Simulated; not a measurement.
# LuCd5, PBE: a self-consistent calculation at fixed positions

Program: an electronic-structure code (development build), plane waves with its own PAW datasets. The cell is a known structure type with other elements put in, then strained and with its atoms displaced. It was generated, and needn't be a real material.

## Input

Lengths are in Å, energies in eV and positions fractional. Keys for the starting density, mixing and convergence are left out.

```yaml
crystal:
  lattice:
    - [0.087422, 4.174233, 4.214563]
    - [4.124139, -0.012274, 4.314259]
    - [4.207709, 4.357498, -0.095843]
  atoms:
    - { symbol: Lu, position: [0.009748, 0.001062, 0.002531] }
    - { symbol: Cd, position: [0.609356, 0.638117, 0.641998] }
    - { symbol: Cd, position: [0.105192, 0.618492, 0.636492] }
    - { symbol: Cd, position: [0.59429, 0.657071, 0.167528] }
    - { symbol: Cd, position: [0.616926, 0.144335, 0.638201] }
    - { symbol: Cd, position: [0.286472, 0.244557, 0.23679] }
kpoints:
  mp_grid: { grid: [4, 4, 4], shift: [0.0, 0.5, 0.5] }
magnetization:
  spin_polarized: false
scf:
  occupations: { method: fermi_dirac }
  lower_state_search: "off"
hamiltonian:
  pseudopotentials: { kind: paw }
  xc: pbe
basis:
  ecutwfc: 420
```

## Result

- Free energy: -56004.7519 eV per cell, -9334.1253 eV per atom (its zero depends on the PAW datasets)
- Energy extrapolated to zero smearing: -56004.7077 eV per cell
- Valence electrons: 125
- k-points at the start of the run: 32
- Spin: not polarised

Electrons near each atom are the smooth valence density's integral over a sphere (radii in Å: Lu 1.40, Cd 1.40). The spheres may overlap, only waves up to 11 Å⁻¹ are summed, and the values aren't ionic charges.

| Atom | Electrons |
|---|---|
| Lu 1 | 22.63 |
| Cd 2 | 18.76 |
| Cd 3 | 18.76 |
| Cd 4 | 18.73 |
| Cd 5 | 18.73 |
| Cd 6 | 18.60 |

Long-wave Fourier components of the smooth valence density, as its integral over the cell times exp(-iG·r), in electrons:

| h k l | d, Å | Re | Im |
|---|---|---|---|
| 0 0 1 | 5.025 | -1.87 | 7.07 |
| 0 1 0 | 4.892 | -0.72 | 8.14 |
| 1 1 1 | 4.883 | -3.41 | -5.40 |
| 1 0 0 | 4.746 | -9.14 | 3.33 |
| 1 1 0 | 4.309 | 2.78 | 1.51 |
| 1 0 1 | 4.266 | 3.72 | 0.74 |
| 0 1 1 | 4.120 | 10.9 | -4.06 |
| 0 1 -1 | 3.103 | 31.0 | 1.01 |
| 1 1 2 | 3.026 | 32.4 | 4.68 |
| 1 2 1 | 2.981 | 29.4 | -0.98 |
| 1 0 -1 | 2.974 | 30.9 | -8.95 |
| 2 1 1 | 2.965 | 29.4 | -12.4 |
| 1 -1 0 | 2.905 | 28.4 | -0.28 |
| 1 0 2 | 2.629 | 37.8 | 22.6 |

This state isn't known to be the ground state.
